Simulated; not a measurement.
# La3Mg3Tl3, r2SCAN: a self-consistent calculation at fixed positions

Program: an electronic-structure code (development build), plane waves with its own PAW datasets. The cell is strained, with displaced atoms. It was generated, and needn't be a real material.

## Input

Lengths are in Å, energies in eV and positions fractional. Keys for the starting density, mixing and convergence are left out.

```yaml
crystal:
  lattice:
    - [7.73393, -0.06752, 0.158024]
    - [-3.925439, 6.83441, -0.175688]
    - [0.096647, -0.068274, 4.785591]
  atoms:
    - { symbol: La, position: [0.405447, 0.00272, 0.984634] }
    - { symbol: La, position: [0.565396, 0.52278, 0.007424] }
    - { symbol: La, position: [0.013113, 0.449336, 0.024629] }
    - { symbol: Mg, position: [0.76058, 0.961586, 0.594684] }
    - { symbol: Mg, position: [0.260555, 0.257554, 0.499037] }
    - { symbol: Mg, position: [0.033327, 0.76114, 0.476603] }
    - { symbol: Tl, position: [0.008525, 0.974108, 0.972958] }
    - { symbol: Tl, position: [0.693237, 0.367924, 0.526139] }
    - { symbol: Tl, position: [0.366524, 0.644367, 0.510187] }
kpoints:
  mp_grid: { grid: [3, 3, 4], shift: [0.0, 0.0, 0.5] }
magnetization:
  spin_polarized: false
scf:
  occupations: { method: fermi_dirac }
  lower_state_search: "off"
hamiltonian:
  pseudopotentials: { kind: paw }
  xc: r2scan
basis:
  ecutwfc: 500
```

## Result

- Free energy: -58951.3907 eV per cell, -6550.1545 eV per atom (its zero depends on the PAW datasets)
- Energy extrapolated to zero smearing: -58951.3335 eV per cell
- Valence electrons: 102
- k-points at the start of the run: 18
- Spin: not polarised

Electrons near each atom are the smooth valence density's integral over a sphere (radii in Å: La 1.40, Mg 1.40, Tl 1.40). The spheres may overlap, only waves up to 11 Å⁻¹ are summed, and the values aren't ionic charges.

| Atom | Electrons |
|---|---|
| La 1 | 8.20 |
| La 2 | 8.26 |
| La 3 | 8.18 |
| Mg 4 | 8.90 |
| Mg 5 | 8.95 |
| Mg 6 | 8.96 |
| Tl 7 | 11.50 |
| Tl 8 | 11.56 |
| Tl 9 | 11.53 |

Long-wave Fourier components of the smooth valence density, as its integral over the cell times exp(-iG·r), in electrons:

| h k l | d, Å | Re | Im |
|---|---|---|---|
| 0 1 0 | 6.798 | -2.67 | 2.95 |
| 1 -1 0 | 6.767 | 7.77 | -5.79 |
| 1 0 0 | 6.672 | 2.11 | -2.41 |
| 0 0 1 | 4.781 | -12.8 | 6.66 |
| 1 -1 1 | 3.999 | -2.76 | -1.55 |
| 0 1 -1 | 3.963 | 7.95 | -7.72 |
| 1 -2 0 | 3.938 | 14.8 | 3.58 |
| 1 0 1 | 3.926 | 0.53 | -1.79 |
| 1 1 0 | 3.882 | 13.4 | 5.80 |
| 2 -1 0 | 3.864 | 6.54 | -8.92 |
| 0 1 1 | 3.860 | 8.22 | 4.38 |
| 1 0 -1 | 3.848 | 10.8 | 0.90 |
| 1 -1 -1 | 3.817 | 4.57 | -5.85 |
| 0 2 0 | 3.399 | 9.85 | 9.30 |

This state isn't known to be the ground state.
